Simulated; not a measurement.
# Ag4Si4, PBE with spin-orbit coupling: a self-consistent calculation at fixed positions

Program: an electronic-structure code (development build), plane waves with its own PAW datasets. The cell is a known structure type with other elements put in, at an estimated volume, with no exact symmetry. It was generated, and needn't be a real material.

## Input

Lengths are in Å, energies in eV and positions fractional. Keys for the starting density, mixing and convergence are left out.

```yaml
crystal:
  lattice:
    - [4.91545839, -0.00177485, 0.14002021]
    - [-0.00177485, 4.9717324, 0.09268849]
    - [0.14002021, 0.09268849, 5.05359369]
  atoms:
    - { symbol: Ag, position: [0.160935, 0.166775, 0.09712] }
    - { symbol: Ag, position: [0.361706, 0.833503, 0.603676] }
    - { symbol: Ag, position: [0.582411, 0.336767, 0.845505] }
    - { symbol: Ag, position: [0.804925, 0.630436, 0.317551] }
    - { symbol: Si, position: [0.822767, 0.911034, 0.86091] }
    - { symbol: Si, position: [0.681549, 0.222423, 0.32749] }
    - { symbol: Si, position: [0.321091, 0.651988, 0.163384] }
    - { symbol: Si, position: [0.171607, 0.305776, 0.61768] }
kpoints:
  mp_grid: { grid: [4, 4, 4], shift: [0.0, 0.5, 0.5] }
magnetization:
  noncollinear: true
  spin_orbit: true
scf:
  occupations: { method: fermi_dirac }
hamiltonian:
  pseudopotentials: { kind: paw_fr }
  xc: pbe
basis:
  ecutwfc: 420
```

## Result

- Free energy: -32908.8755 eV per cell, -4113.6094 eV per atom (its zero depends on the PAW datasets)
- Energy extrapolated to zero smearing: -32908.8231 eV per cell
- Valence electrons: 92
- k-points at the start of the run: 32
- Spin: spinor wavefunctions, with every site's spin moment under 0.01 μB

Electrons near each atom are the smooth valence density's integral over a sphere (radii in Å: Ag 1.40, Si 1.40). The spheres may overlap, only waves up to 11 Å⁻¹ are summed, and the values aren't ionic charges.

| Atom | Electrons |
|---|---|
| Ag 1 | 18.46 |
| Ag 2 | 18.29 |
| Ag 3 | 18.50 |
| Ag 4 | 18.48 |
| Si 5 | 3.32 |
| Si 6 | 3.74 |
| Si 7 | 3.44 |
| Si 8 | 3.44 |

Long-wave Fourier components of the smooth valence density, as its integral over the cell times exp(-iG·r), in electrons:

| h k l | d, Å | Re | Im |
|---|---|---|---|
| 0 0 1 | 5.045 | 2.74 | -1.61 |
| 0 1 0 | 4.969 | -2.98 | -3.46 |
| 1 0 0 | 4.910 | -10.2 | -2.77 |
| 1 0 1 | 3.622 | 10.3 | -24.2 |
| 0 1 1 | 3.608 | 5.68 | -23.5 |
| 1 -1 0 | 3.497 | 6.99 | -20.4 |
| 1 1 0 | 3.489 | -1.36 | -21.6 |
| 0 1 -1 | 3.477 | -4.30 | -31.4 |
| 1 0 -1 | 3.424 | -1.54 | 19.4 |
| 1 1 1 | 2.962 | -5.30 | 29.3 |
| 1 -1 1 | 2.893 | 16.5 | -20.3 |
| 1 -1 -1 | 2.855 | 18.8 | 13.4 |
| 1 1 -1 | 2.785 | 11.6 | -16.2 |
| 0 0 2 | 2.522 | -5.06 | -2.44 |

This state isn't known to be the ground state.
